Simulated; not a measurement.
# Tl2Lu6, r2SCAN: a self-consistent calculation at fixed positions

Program: an electronic-structure code (development build), plane waves with its own PAW datasets. The cell is a known structure type with other elements put in, at an estimated volume. It was generated, and needn't be a real material.

## Input

Lengths are in Å, energies in eV and positions fractional. Keys for the starting density, mixing and convergence are left out.

```yaml
crystal:
  lattice:
    - [6.479133, 0.0, 0.0]
    - [-3.239567, 5.611097, 0.0]
    - [0.0, -3.740728, 6.024502]
  atoms:
    - { symbol: Tl, position: [0.3333, 0.6666, 0.9999] }
    - { symbol: Tl, position: [0.6667, 0.3334, 0.0001] }
    - { symbol: Lu, position: [0.7334, 0.1572, 0.2373] }
    - { symbol: Lu, position: [0.0801, 0.8135, 0.2373] }
    - { symbol: Lu, position: [0.4238, 0.5039, 0.2373] }
    - { symbol: Lu, position: [0.2666, 0.8428, 0.7627] }
    - { symbol: Lu, position: [0.9199, 0.1865, 0.7627] }
    - { symbol: Lu, position: [0.5762, 0.4961, 0.7627] }
kpoints:
  mp_grid: { grid: [4, 4, 3], shift: [0.0, 0.5, 0.0] }
magnetization:
  spin_polarized: false
scf:
  occupations: { method: fermi_dirac }
  lower_state_search: "off"
hamiltonian:
  pseudopotentials: { kind: paw }
  xc: r2scan
basis:
  ecutwfc: 500
```

## Result

- Free energy: -111370.1220 eV per cell, -13921.2652 eV per atom (its zero depends on the PAW datasets)
- Energy extrapolated to zero smearing: -111369.9523 eV per cell
- Valence electrons: 176
- k-points at the start of the run: 24
- Spin: not polarised

Electrons near each atom are the smooth valence density's integral over a sphere (radii in Å: Tl 1.40, Lu 1.40). The spheres may overlap, only waves up to 11 Å⁻¹ are summed, and the values aren't ionic charges.

| Atom | Electrons |
|---|---|
| Tl 1 | 12.33 |
| Tl 2 | 12.33 |
| Lu 3 | 23.03 |
| Lu 4 | 23.03 |
| Lu 5 | 23.03 |
| Lu 6 | 23.03 |
| Lu 7 | 23.03 |
| Lu 8 | 23.03 |

Long-wave Fourier components of the smooth valence density, as its integral over the cell times exp(-iG·r), in electrons:

| h k l | d, Å | Re | Im |
|---|---|---|---|
| 0 0 1 | 6.024 | 32.7 | 0.00 |
| 1 -1 0 | 5.359 | -15.5 | 0.00 |
| 0 1 -1 | 5.359 | -15.5 | 0.00 |
| 1 0 0 | 5.359 | -15.5 | 0.00 |
| 0 1 0 | 4.767 | -12.5 | 0.00 |
| 1 -1 1 | 4.767 | -12.5 | 0.00 |
| 1 0 -1 | 4.767 | -12.5 | 0.00 |
| 1 -1 -1 | 3.519 | -6.50 | 0.00 |
| 0 1 -2 | 3.519 | -6.50 | 0.00 |
| 1 0 1 | 3.519 | -6.50 | 0.00 |
| 1 -2 1 | 3.240 | -38.2 | 0.00 |
| 1 1 -1 | 3.240 | -38.2 | 0.00 |
| 2 -1 0 | 3.240 | -38.2 | 0.00 |
| 0 1 1 | 3.039 | -3.27 | 0.00 |

This state isn't known to be the ground state.
